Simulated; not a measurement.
# Ir4Si4Ti4, PBE: a self-consistent calculation at fixed positions

Program: an electronic-structure code (development build), plane waves with its own PAW datasets. The cell is a known structure type with other elements put in, then strained and with its atoms displaced. It was generated, and needn't be a real material.

## Input

Lengths are in Å, energies in eV and positions fractional. Keys for the starting density, mixing and convergence are left out.

```yaml
crystal:
  lattice:
    - [6.205695, 0.057365, 0.016914]
    - [0.065472, 7.209023, 0.038907]
    - [0.010095, 0.020347, 3.780393]
  atoms:
    - { symbol: Ir, position: [0.14089, 0.556324, 0.196634] }
    - { symbol: Ir, position: [0.869797, 0.437943, 0.763761] }
    - { symbol: Ir, position: [0.66629, 0.943985, 0.230059] }
    - { symbol: Ir, position: [0.363077, 0.0586, 0.743284] }
    - { symbol: Si, position: [0.762327, 0.613043, 0.23862] }
    - { symbol: Si, position: [0.232112, 0.367334, 0.771653] }
    - { symbol: Si, position: [0.265227, 0.884088, 0.262797] }
    - { symbol: Si, position: [0.715192, 0.131498, 0.748325] }
    - { symbol: Ti, position: [0.055169, 0.196724, 0.232223] }
    - { symbol: Ti, position: [0.018646, 0.824503, 0.736987] }
    - { symbol: Ti, position: [0.510608, 0.313664, 0.227844] }
    - { symbol: Ti, position: [0.492706, 0.70366, 0.718328] }
kpoints:
  mp_grid: { grid: [3, 3, 5], shift: [0.0, 0.5, 0.5] }
magnetization:
  spin_polarized: false
scf:
  occupations: { method: fermi_dirac }
  lower_state_search: "off"
hamiltonian:
  pseudopotentials: { kind: paw }
  xc: pbe
basis:
  ecutwfc: 420
```

## Result

- Free energy: -60292.2528 eV per cell, -5024.3544 eV per atom (its zero depends on the PAW datasets)
- Energy extrapolated to zero smearing: -60292.1172 eV per cell
- Valence electrons: 132
- k-points at the start of the run: 23
- Spin: not polarised

Electrons near each atom are the smooth valence density's integral over a sphere (radii in Å: Ir 1.40, Si 1.40, Ti 1.40). The spheres may overlap, only waves up to 11 Å⁻¹ are summed, and the values aren't ionic charges.

| Atom | Electrons |
|---|---|
| Ir 1 | 16.52 |
| Ir 2 | 16.53 |
| Ir 3 | 16.38 |
| Ir 4 | 16.63 |
| Si 5 | 4.22 |
| Si 6 | 4.63 |
| Si 7 | 4.28 |
| Si 8 | 4.38 |
| Ti 9 | 11.17 |
| Ti 10 | 11.06 |
| Ti 11 | 11.11 |
| Ti 12 | 11.03 |

Long-wave Fourier components of the smooth valence density, as its integral over the cell times exp(-iG·r), in electrons:

| h k l | d, Å | Re | Im |
|---|---|---|---|
| 0 1 0 | 7.208 | 1.23 | -1.43 |
| 1 0 0 | 6.205 | 1.40 | -3.69 |
| 1 1 0 | 4.745 | -19.8 | 0.08 |
| 1 -1 0 | 4.660 | -16.8 | -0.06 |
| 0 0 1 | 3.780 | 6.02 | 0.58 |
| 0 2 0 | 3.604 | 10.5 | 3.36 |
| 0 1 1 | 3.363 | -13.4 | -1.16 |
| 0 1 -1 | 3.333 | 5.89 | -4.01 |
| 1 0 1 | 3.236 | 4.06 | -1.03 |
| 1 0 -1 | 3.221 | 2.37 | -0.23 |
| 1 2 0 | 3.141 | -15.6 | 5.43 |
| 2 0 0 | 3.102 | 13.8 | -5.88 |
| 1 -2 0 | 3.092 | 20.6 | 0.37 |
| 1 1 1 | 2.973 | 23.1 | 5.83 |

This state isn't known to be the ground state.
